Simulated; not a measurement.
# Ru2F6, PBE +U: a self-consistent calculation at fixed positions

Program: an electronic-structure code (development build), plane waves with its own PAW datasets. The cell is strained, with displaced atoms. It was generated, and needn't be a real material.

## Input

Lengths are in Å, energies in eV and positions fractional. Keys for the starting density, mixing and convergence are left out.

```yaml
crystal:
  lattice:
    - [2.393054, -1.628734, -4.349014]
    - [0.08109, 2.844725, -4.315077]
    - [3.152201, 1.661288, 4.264357]
  atoms:
    - { symbol: Ru, position: [0.992087, 0.002612, 0.996451], spin: 2, spin_axis: [0.56724, 0.29895, 0.76738] }
    - { symbol: Ru, position: [0.495109, 0.502046, 0.503096], spin: -2, spin_axis: [0.56724, 0.29895, 0.76738] }
    - { symbol: F, position: [0.905332, 0.603511, 0.759875] }
    - { symbol: F, position: [0.238591, 0.900007, 0.745525] }
    - { symbol: F, position: [0.599559, 0.251191, 0.743127] }
    - { symbol: F, position: [0.098669, 0.392152, 0.247671] }
    - { symbol: F, position: [0.745261, 0.097813, 0.237933] }
    - { symbol: F, position: [0.402509, 0.751515, 0.256396] }
kpoints:
  mp_grid: { grid: [4, 4, 4], shift: [0.5, 0.5, 0.0] }
magnetization:
  noncollinear: true
  spin_orbit: false
scf:
  occupations: { method: fermi_dirac, width: 0.0159 }
hamiltonian:
  pseudopotentials: { kind: paw }
  xc: pbe
  hubbard:
    sites: [{ species: Ru, l: d, u_eff: 3.97 }]
    projectors: all-electron-ortho-atomic
basis:
  ecutwfc: 420
```

## Result

- Free energy: -16598.9031 eV per cell, -2074.8629 eV per atom (its zero depends on the PAW datasets)
- Energy extrapolated to zero smearing: -16598.9031 eV per cell
- Valence electrons: 74
- k-points at the start of the run: 64
- Spin: spinor wavefunctions
- Total spin moment of the cell: about (0.0, 0.0, 0.0) μB

Electrons near each atom are the smooth valence density's integral over a sphere (radii in Å: Ru 1.40, F 0.96). The spheres may overlap, only waves up to 11 Å⁻¹ are summed, and the values aren't ionic charges. The spin moments are the program's own, under a smooth weight round each atom that overlaps its neighbours', so an atom can show some of a neighbour's spin and they needn't add up to the total.

| Atom | Electrons | Spin moment (x, y, z), μB |
|---|---|---|
| Ru 1 | 15.08 | 0.43, 0.23, 0.59 |
| Ru 2 | 14.97 | -0.44, -0.23, -0.59 |
| F 3 | 6.69 | 0.02, 0.01, 0.03 |
| F 4 | 6.72 | -0.01, -0.01, -0.01 |
| F 5 | 6.73 | -0.01, -0.01, -0.01 |
| F 6 | 6.70 | 0.02, 0.01, 0.03 |
| F 7 | 6.71 | 0.00, 0.00, 0.00 |
| F 8 | 6.70 | -0.01, -0.01, -0.01 |

Eigenvalues of the Hubbard occupation matrices (spin and orbital together):

- Ru 1 4d: 0.14 0.26 0.26 0.28 0.29 0.98 0.98 0.99 0.99 0.99
- Ru 2 4d: 0.13 0.24 0.27 0.28 0.30 0.99 0.99 0.99 0.99 0.99

Long-wave Fourier components of the smooth valence density, as its integral over the cell times exp(-iG·r), in electrons:

| h k l | d, Å | Re | Im |
|---|---|---|---|
| 0 0 1 | 4.688 | 0.27 | 0.50 |
| 1 1 -1 | 4.312 | 0.29 | -0.52 |
| 1 0 0 | 4.225 | 0.37 | 0.17 |
| 0 1 0 | 4.193 | 0.30 | -0.10 |
| 1 1 0 | 3.835 | 24.5 | 0.87 |
| 1 0 -1 | 3.745 | 24.6 | 0.89 |
| 0 1 -1 | 3.704 | 24.2 | -0.30 |
| 1 1 -2 | 2.768 | 14.7 | 1.34 |
| 1 0 1 | 2.755 | 16.6 | 2.02 |
| 0 1 1 | 2.754 | 15.4 | -0.58 |
| 2 1 -1 | 2.611 | 1.65 | 0.70 |
| 1 2 -1 | 2.582 | 1.20 | 0.03 |
| 1 -1 0 | 2.518 | 1.77 | 0.68 |
| 1 1 1 | 2.403 | -1.14 | 1.41 |

This state isn't known to be the ground state.
